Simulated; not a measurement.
# Yb2Ir4, a composed functional: a self-consistent calculation at fixed positions

Program: an electronic-structure code (development build), plane waves with its own PAW datasets. The cell is strained, with displaced atoms. It was generated, and needn't be a real material.

## Input

Lengths are in Å, energies in eV and positions fractional. Keys for the starting density, mixing and convergence are left out.

```yaml
crystal:
  lattice:
    - [0.135164, 3.605937, 3.797112]
    - [3.785442, 0.030852, 3.901423]
    - [3.720523, 3.64533, 0.095771]
  atoms:
    - { symbol: Yb, position: [0.992047, 0.011723, 0.010621] }
    - { symbol: Yb, position: [0.239726, 0.256746, 0.267944] }
    - { symbol: Ir, position: [0.616035, 0.629297, 0.618599] }
    - { symbol: Ir, position: [0.111177, 0.628696, 0.630838] }
    - { symbol: Ir, position: [0.618809, 0.633716, 0.118516] }
    - { symbol: Ir, position: [0.623458, 0.113479, 0.613869] }
kpoints:
  mp_grid: { grid: [3, 3, 3], shift: [0, 0, 0] }
magnetization:
  spin_polarized: false
scf:
  occupations: { method: fermi_dirac }
hamiltonian:
  pseudopotentials: { kind: paw }
  xc: { preset: r2scan0, exx: 0.279 }
basis:
  ecutwfc: 500
```

## Result

The hybrid ran on the mesh above. Its free energy and density were then corrected to a 4×4×4 mesh, by adding the change that an r2SCAN run showed between the two meshes.

- Free energy: -75379.8540 eV per cell, -12563.3090 eV per atom (its zero depends on the PAW datasets)
- Valence electrons: 116
- k-points at the start of the run: 14
- Spin: not polarised

Electrons near each atom are the smooth valence density's integral over a sphere (radii in Å: Yb 1.40, Ir 1.40). The spheres may overlap, only waves up to 11 Å⁻¹ are summed, and the values aren't ionic charges.

| Atom | Electrons |
|---|---|
| Yb 1 | 22.32 |
| Yb 2 | 22.31 |
| Ir 3 | 16.30 |
| Ir 4 | 16.37 |
| Ir 5 | 16.33 |
| Ir 6 | 16.34 |

Long-wave Fourier components of the smooth valence density, as its integral over the cell times exp(-iG·r), in electrons:

| h k l | d, Å | Re | Im |
|---|---|---|---|
| 1 1 1 | 4.367 | 4.26 | -1.82 |
| 0 1 0 | 4.316 | 1.97 | -1.02 |
| 0 0 1 | 4.224 | -1.24 | -2.78 |
| 1 0 0 | 4.162 | 2.36 | -0.45 |
| 1 1 0 | 3.797 | -1.60 | -0.94 |
| 0 1 1 | 3.681 | -2.03 | 0.17 |
| 1 0 1 | 3.610 | 0.57 | 0.54 |
| 1 2 1 | 2.717 | 30.8 | -7.26 |
| 0 1 -1 | 2.620 | 30.1 | 1.29 |
| 2 1 1 | 2.612 | 30.1 | -1.16 |
| 1 1 2 | 2.603 | 29.4 | -5.14 |
| 1 0 -1 | 2.575 | 29.5 | 2.99 |
| 1 -1 0 | 2.553 | 29.4 | 4.50 |
| 2 2 1 | 2.309 | 24.9 | -23.2 |

This state isn't known to be the ground state.
